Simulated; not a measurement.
# Mn2DySi2, r2SCAN: a self-consistent calculation at fixed positions

Program: an electronic-structure code (development build), plane waves with its own PAW datasets. The cell is strained, with displaced atoms. It was generated, and needn't be a real material.

## Input

Lengths are in Å, energies in eV and positions fractional. Keys for the starting density, mixing and convergence are left out.

```yaml
crystal:
  lattice:
    - [-0.003098, 3.962381, 0.041952]
    - [3.985373, -0.003098, -0.020469]
    - [2.018423, 1.92372, -5.212796]
  atoms:
    - { symbol: Mn, position: [0.732721, 0.288276, 0.494078] }
    - { symbol: Mn, position: [0.263579, 0.775739, 0.486207] }
    - { symbol: Dy, position: [0.005852, 0.982087, 0.022805] }
    - { symbol: Si, position: [0.360315, 0.362069, 0.261921] }
    - { symbol: Si, position: [0.6274, 0.616051, 0.756745] }
kpoints:
  mp_grid: { grid: [5, 5, 4], shift: [0.5, 0.5, 0.5] }
magnetization:
  spin_polarized: false
scf:
  occupations: { method: fermi_dirac, width: 0.0233 }
  lower_state_search: standard
hamiltonian:
  pseudopotentials: { kind: paw }
  xc: r2scan
basis:
  ecutwfc: 500
```

## Result

- Free energy: -19700.3505 eV per cell, -3940.0701 eV per atom (its zero depends on the PAW datasets)
- Energy extrapolated to zero smearing: -19700.3291 eV per cell
- Valence electrons: 58
- k-points at the start of the run: 50
- Spin: not polarised

Electrons near each atom are the smooth valence density's integral over a sphere (radii in Å: Mn 1.40, Dy 1.40, Si 1.40). The spheres may overlap, only waves up to 11 Å⁻¹ are summed, and the values aren't ionic charges.

| Atom | Electrons |
|---|---|
| Mn 1 | 14.82 |
| Mn 2 | 14.83 |
| Dy 3 | 17.81 |
| Si 4 | 3.88 |
| Si 5 | 3.62 |

Long-wave Fourier components of the smooth valence density, as the integral over the cell of the density times exp(-iG·r), in electrons:

| h k l | d, Å | Re | Im |
|---|---|---|---|
| 0 0 1 | 5.222 | -9.94 | -4.04 |
| 0 1 1 | 3.736 | 13.4 | -0.67 |
| 1 0 0 | 3.731 | 9.77 | -0.67 |
| 0 1 0 | 3.711 | 11.0 | 1.63 |
| 1 0 1 | 3.678 | 13.2 | -2.41 |
| 1 -1 0 | 2.812 | -5.68 | -6.08 |
| 1 1 1 | 2.808 | -6.04 | 1.86 |
| 1 0 -1 | 2.643 | 14.8 | 1.20 |
| 0 1 2 | 2.635 | 10.5 | -1.86 |
| 0 0 2 | 2.611 | 28.1 | -0.67 |
| 0 1 -1 | 2.609 | 12.2 | 2.95 |
| 1 0 2 | 2.588 | 10.6 | -3.77 |
| 1 -1 -1 | 2.499 | 28.6 | 2.66 |
| 1 1 0 | 2.481 | 28.5 | -2.64 |

This state isn't known to be the ground state. Spin polarisation was switched off, and a magnetic state may lie much lower.
